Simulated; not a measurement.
# FGeCa3, PBE: a self-consistent calculation at fixed positions

Program: an electronic-structure code (development build), plane waves with its own PAW datasets. The cell is a known structure type with other elements put in, at an estimated volume. It was generated, and needn't be a real material.

## Input

Lengths are in Å, energies in eV and positions fractional. Keys for the starting density, mixing and convergence are left out.

```yaml
crystal:
  lattice:
    - [4.801778, 0.0, 0.0]
    - [0.0, 4.801778, 0.0]
    - [0.0, 0.0, 4.801778]
  atoms:
    - { symbol: F, position: [0.5, 0.5, 0.5] }
    - { symbol: Ge, position: [0.0, 0.0, 0.0] }
    - { symbol: Ca, position: [0.0, 0.5, 0.5] }
    - { symbol: Ca, position: [0.5, 0.0, 0.5] }
    - { symbol: Ca, position: [0.5, 0.5, 0.0] }
kpoints:
  mp_grid: { grid: [4, 4, 4], shift: [0.5, 0.5, 0.5] }
magnetization:
  spin_polarized: false
scf:
  occupations: { method: fermi_dirac }
  lower_state_search: "off"
hamiltonian:
  pseudopotentials: { kind: paw }
  xc: pbe
basis:
  ecutwfc: 420
```

## Result

- Free energy: -10557.3541 eV per cell, -2111.4708 eV per atom (its zero depends on the PAW datasets)
- Energy extrapolated to zero smearing: -10557.2855 eV per cell
- Valence electrons: 51
- k-points at the start of the run: 4
- Spin: not polarised

Electrons near each atom are the smooth valence density's integral over a sphere (radii in Å: F 0.96, Ge 1.40, Ca 1.40). The spheres may overlap, only waves up to 11 Å⁻¹ are summed, and the values aren't ionic charges.

| Atom | Electrons |
|---|---|
| F 1 | 6.74 |
| Ge 2 | 12.77 |
| Ca 3 | 8.52 |
| Ca 4 | 8.52 |
| Ca 5 | 8.52 |

Long-wave Fourier components of the smooth valence density, as its integral over the cell times exp(-iG·r), in electrons:

| h k l | d, Å | Re | Im |
|---|---|---|---|
| 0 0 1 | 4.802 | -1.77 | 0.00 |
| 0 1 0 | 4.802 | -1.77 | 0.00 |
| 1 0 0 | 4.802 | -1.77 | 0.00 |
| 0 1 1 | 3.395 | 9.86 | 0.00 |
| 0 1 -1 | 3.395 | 9.86 | 0.00 |
| 1 0 1 | 3.395 | 9.86 | 0.00 |
| 1 0 -1 | 3.395 | 9.86 | 0.00 |
| 1 1 0 | 3.395 | 9.86 | 0.00 |
| 1 -1 0 | 3.395 | 9.86 | 0.00 |
| 1 1 1 | 2.772 | 19.7 | 0.00 |
| 1 1 -1 | 2.772 | 19.7 | 0.00 |
| 1 -1 1 | 2.772 | 19.7 | 0.00 |
| 1 -1 -1 | 2.772 | 19.7 | 0.00 |
| 0 0 2 | 2.401 | 26.7 | 0.00 |

This state isn't known to be the ground state.
